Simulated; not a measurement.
# IrSm2Sn8, r2SCAN: a self-consistent calculation at fixed positions

Program: an electronic-structure code (development build), plane waves with its own PAW datasets. The cell is a known structure type with other elements put in, at an estimated volume. It was generated, and needn't be a real material.

## Input

Lengths are in Å, energies in eV and positions fractional. Keys for the starting density, mixing and convergence are left out.

```yaml
crystal:
  lattice:
    - [4.677443, 0.0, 0.0]
    - [0.0, 4.677443, 0.0]
    - [0.0, 0.0, 12.211821]
  atoms:
    - { symbol: Ir, position: [0.0, 0.0, 0.5] }
    - { symbol: Sm, position: [0.0, 0.0, 0.80602] }
    - { symbol: Sm, position: [0.0, 0.0, 0.19398] }
    - { symbol: Sn, position: [0.5, 0.0, 0.0] }
    - { symbol: Sn, position: [0.0, 0.5, 0.0] }
    - { symbol: Sn, position: [0.0, 0.5, 0.61993] }
    - { symbol: Sn, position: [0.5, 0.0, 0.61993] }
    - { symbol: Sn, position: [0.0, 0.5, 0.38007] }
    - { symbol: Sn, position: [0.5, 0.0, 0.38007] }
    - { symbol: Sn, position: [0.5, 0.5, 0.80562] }
    - { symbol: Sn, position: [0.5, 0.5, 0.19438] }
kpoints:
  mp_grid: { grid: [4, 4, 2], shift: [0.5, 0.5, 0.5] }
magnetization:
  spin_polarized: false
scf:
  occupations: { method: fermi_dirac, width: 0.0172 }
  lower_state_search: standard
hamiltonian:
  pseudopotentials: { kind: paw }
  xc: r2scan
basis:
  ecutwfc: 500
```

## Result

- Free energy: -76768.3790 eV per cell, -6978.9435 eV per atom (its zero depends on the PAW datasets)
- Energy extrapolated to zero smearing: -76768.3733 eV per cell
- Valence electrons: 161
- k-points at the start of the run: 16 (the crystal's symmetry wasn't imposed)
- Spin: not polarised

Electrons near each atom are the smooth valence density's integral over a sphere (radii in Å: Ir 1.40, Sm 1.40, Sn 1.40). The spheres may overlap, only waves up to 11 Å⁻¹ are summed, and the values aren't ionic charges.

| Atom | Electrons |
|---|---|
| Ir 1 | 16.11 |
| Sm 2 | 13.76 |
| Sm 3 | 13.76 |
| Sn 4 | 12.23 |
| Sn 5 | 12.23 |
| Sn 6 | 12.32 |
| Sn 7 | 12.32 |
| Sn 8 | 12.32 |
| Sn 9 | 12.32 |
| Sn 10 | 12.26 |
| Sn 11 | 12.26 |

Long-wave Fourier components of the smooth valence density, as its integral over the cell times exp(-iG·r), in electrons:

| h k l | d, Å | Re | Im |
|---|---|---|---|
| 0 0 1 | 12.212 | -8.99 | 0.00 |
| 0 0 2 | 6.106 | 3.09 | 0.00 |
| 0 1 0 | 4.677 | 15.7 | 0.00 |
| 1 0 0 | 4.677 | 15.7 | 0.00 |
| 0 1 1 | 4.368 | -12.4 | 0.00 |
| 0 1 -1 | 4.368 | -12.4 | 0.00 |
| 1 0 1 | 4.368 | -12.4 | 0.00 |
| 1 0 -1 | 4.368 | -12.4 | 0.00 |
| 0 0 3 | 4.071 | -3.38 | 0.00 |
| 0 1 2 | 3.713 | 10.9 | 0.00 |
| 0 1 -2 | 3.713 | 10.9 | 0.00 |
| 1 0 2 | 3.713 | 10.9 | 0.00 |
| 1 0 -2 | 3.713 | 10.9 | 0.00 |
| 1 1 0 | 3.308 | -5.51 | 0.00 |

This state isn't known to be the ground state.
